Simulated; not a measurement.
# CsCd, a composed functional: a self-consistent calculation at fixed positions

Program: an electronic-structure code (development build), plane waves with its own PAW datasets. The cell is a known structure type with other elements put in, at an estimated volume. It was generated, and needn't be a real material.

## Input

Lengths are in Å, energies in eV and positions fractional. Keys for the starting density, mixing and convergence are left out.

```yaml
crystal:
  lattice:
    - [3.943728, 0.0, 0.0]
    - [0.0, 3.943728, 0.0]
    - [0.0, 0.0, 3.943728]
  atoms:
    - { symbol: Cs, position: [0.0, 0.0, 0.0] }
    - { symbol: Cd, position: [0.5, 0.5, 0.5] }
kpoints:
  mp_grid: { grid: [3, 3, 3], shift: [0, 0, 0] }
magnetization:
  spin_polarized: false
scf:
  occupations: { method: fermi_dirac }
hamiltonian:
  pseudopotentials: { kind: paw }
  xc: { exchange: pbesol, correlation: pbesol, exx: { coeff: 0.422 } }
basis:
  ecutwfc: 420
```

## Result

The hybrid ran on the mesh above. Its free energy and density were then corrected to a 5×5×5 mesh, by adding the change that a PBEsol run showed between the two meshes.

- Free energy: -13854.2727 eV per cell, -6927.1364 eV per atom (its zero depends on the PAW datasets)
- Valence electrons: 29
- k-points at the start of the run: 4
- Spin: not polarised

Electrons near each atom are the smooth valence density's integral over a sphere (radii in Å: Cs 1.40, Cd 1.40). The spheres may overlap, only waves up to 11 Å⁻¹ are summed, and the values aren't ionic charges.

| Atom | Electrons |
|---|---|
| Cs 1 | 6.75 |
| Cd 2 | 18.77 |

Long-wave Fourier components of the smooth valence density, as its integral over the cell times exp(-iG·r), in electrons:

| h k l | d, Å | Re | Im |
|---|---|---|---|
| 0 0 1 | 3.944 | -11.1 | 0.00 |
| 0 1 0 | 3.944 | -11.1 | 0.00 |
| 1 0 0 | 3.944 | -11.1 | 0.00 |
| 0 1 1 | 2.789 | 15.3 | 0.00 |
| 0 1 -1 | 2.789 | 15.3 | 0.00 |
| 1 0 1 | 2.789 | 15.3 | 0.00 |
| 1 0 -1 | 2.789 | 15.3 | 0.00 |
| 1 1 0 | 2.789 | 15.3 | 0.00 |
| 1 -1 0 | 2.789 | 15.3 | 0.00 |
| 1 1 1 | 2.277 | -9.35 | 0.00 |
| 1 1 -1 | 2.277 | -9.35 | 0.00 |
| 1 -1 1 | 2.277 | -9.35 | 0.00 |
| 1 -1 -1 | 2.277 | -9.35 | 0.00 |
| 0 0 2 | 1.972 | 9.61 | 0.00 |

This state isn't known to be the ground state.
